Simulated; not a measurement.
# PbVO3, a composed functional: a self-consistent calculation at fixed positions

Program: an electronic-structure code (development build), plane waves with its own PAW datasets. The cell matches entry 4004043 of the Crystallography Open Database, at 0.979 times its volume per atom.

## Input

Lengths are in Å, energies in eV and positions fractional. Keys for the starting density, mixing and convergence are left out.

```yaml
crystal:
  lattice:
    - [3.7796757, 0.0, 0.0]
    - [0.0, 3.7796757, 0.0]
    - [0.0, 0.0, 4.664212]
  atoms:
    - { symbol: Pb, position: [0.0, 0.0, 0.0] }
    - { symbol: V, position: [0.5, 0.5, 0.5674], spin: 2.0 }
    - { symbol: O, position: [0.5, 0.5, 0.2102] }
    - { symbol: O, position: [0.5, 0.0, 0.6915] }
    - { symbol: O, position: [0.0, 0.5, 0.6915] }
kpoints:
  mp_grid: { grid: [3, 3, 2], shift: [0, 0, 0] }
magnetization:
  spin_polarized: true
scf:
  occupations: { method: fermi_dirac, width: 0.0267 }
hamiltonian:
  pseudopotentials: { kind: paw }
  xc: { preset: r2scan0, exx: 0.132 }
basis:
  ecutwfc: 500
```

## Result

The hybrid ran on the mesh above. Its free energy and density were then corrected to a 5×5×4 mesh, by adding the change that an r2SCAN run showed between the two meshes.

- Free energy: -16543.4345 eV per cell, -3308.6869 eV per atom (its zero depends on the PAW datasets)
- Valence electrons: 45
- k-points at the start of the run: 6
- Spin: collinear
- Total spin moment of the cell: about 1.0 μB

Electrons near each atom are the smooth valence density's integral over a sphere (radii in Å: Pb 1.40, V 1.40, O 0.95). The spheres may overlap, only waves up to 11 Å⁻¹ are summed, and the values aren't ionic charges. The spin moments are the program's own, from other spheres that don't overlap.

| Atom | Electrons | Spin moment, μB |
|---|---|---|
| Pb 1 | 11.92 | 0.00 |
| V 2 | 13.40 | 0.74 |
| O 3 | 5.74 | -0.10 |
| O 4 | 5.77 | 0.01 |
| O 5 | 5.77 | 0.01 |

Long-wave Fourier components of the smooth valence density, as its integral over the cell times exp(-iG·r), in electrons:

| h k l | d, Å | Re | Im |
|---|---|---|---|
| 0 0 1 | 4.664 | -1.68 | 9.04 |
| 0 1 0 | 3.780 | -5.24 | 0.00 |
| 1 0 0 | 3.780 | -5.24 | 0.00 |
| 0 1 1 | 2.937 | 13.6 | 0.97 |
| 0 1 -1 | 2.937 | 13.6 | -0.97 |
| 1 0 1 | 2.937 | 13.6 | 0.97 |
| 1 0 -1 | 2.937 | 13.6 | -0.97 |
| 1 1 0 | 2.673 | 9.83 | 0.00 |
| 1 -1 0 | 2.673 | 9.83 | 0.00 |
| 0 0 2 | 2.332 | 1.25 | -11.8 |
| 1 1 1 | 2.319 | 2.95 | -7.74 |
| 1 1 -1 | 2.319 | 2.95 | 7.74 |
| 1 -1 1 | 2.319 | 2.95 | -7.74 |
| 1 -1 -1 | 2.319 | 2.95 | 7.74 |

This state isn't known to be the ground state. A hybrid can settle in a wrong state on a partly filled d or f shell, so these values are doubtful.
